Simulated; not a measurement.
# Eu2Cl4, r2SCAN: a self-consistent calculation at fixed positions

Program: an electronic-structure code (development build), plane waves with its own PAW datasets. The cell is a known structure type with other elements put in, at an estimated volume. It was generated, and needn't be a real material.

## Input

Lengths are in Å, energies in eV and positions fractional. Keys for the starting density, mixing and convergence are left out.

```yaml
crystal:
  lattice:
    - [3.45321822, 3.45321822, 0.0]
    - [-3.45321822, 3.45321822, 0.0]
    - [0.0, 0.0, 6.90643643]
  atoms:
    - { symbol: Eu, position: [0.0, 0.0, 0.0], spin: 7.0 }
    - { symbol: Eu, position: [0.5, 0.5, 0.5], spin: 7.0 }
    - { symbol: Cl, position: [0.5, 0.0, 0.25] }
    - { symbol: Cl, position: [0.0, 0.5, 0.75] }
    - { symbol: Cl, position: [0.5, 0.0, 0.75] }
    - { symbol: Cl, position: [0.0, 0.5, 0.25] }
kpoints:
  mp_grid: { grid: [4, 4, 3], shift: [0.0, 0.0, 0.5] }
magnetization:
  spin_polarized: true
scf:
  occupations: { method: gaussian, width: 0.0168 }
hamiltonian:
  pseudopotentials: { kind: paw }
  xc: r2scan
basis:
  ecutwfc: 500
```

## Result

- Free energy: -21910.9885 eV per cell, -3651.8314 eV per atom (its zero depends on the PAW datasets)
- Energy extrapolated to zero smearing: -21910.9885 eV per cell
- Valence electrons: 62
- k-points at the start of the run: 12
- Spin: collinear
- Total spin moment of the cell: about 14.0 μB

Electrons near each atom are the smooth valence density's integral over a sphere (radii in Å: Eu 1.40, Cl 1.28). The spheres may overlap, only waves up to 11 Å⁻¹ are summed, and the values aren't ionic charges. The spin moments are the program's own, from other spheres that don't overlap.

| Atom | Electrons | Spin moment, μB |
|---|---|---|
| Eu 1 | 14.78 | 6.90 |
| Eu 2 | 14.78 | 6.90 |
| Cl 3 | 6.28 | -0.02 |
| Cl 4 | 6.28 | -0.02 |
| Cl 5 | 6.28 | -0.02 |
| Cl 6 | 6.28 | -0.02 |

Long-wave Fourier components of the smooth valence density, as the integral over the cell of the density times exp(-iG·r), in electrons:

| h k l | d, Å | Re | Im |
|---|---|---|---|
| 1 0 1 | 3.987 | 23.9 | 0.00 |
| 1 0 -1 | 3.987 | 23.9 | 0.00 |
| 0 1 1 | 3.987 | 23.9 | 0.00 |
| 0 1 -1 | 3.987 | 23.9 | 0.00 |
| 1 1 0 | 3.453 | 4.88 | 0.00 |
| 1 -1 0 | 3.453 | 4.88 | 0.00 |
| 0 0 2 | 3.453 | 4.88 | 0.00 |
| 2 0 0 | 2.442 | 25.9 | 0.00 |
| 0 2 0 | 2.442 | 25.9 | 0.00 |
| 1 1 2 | 2.442 | 25.9 | 0.00 |
| 1 1 -2 | 2.442 | 25.9 | 0.00 |
| 1 -1 2 | 2.442 | 25.9 | 0.00 |
| 1 -1 -2 | 2.442 | 25.9 | 0.00 |
| 1 2 1 | 2.082 | 13.0 | 0.00 |

This state isn't known to be the ground state.
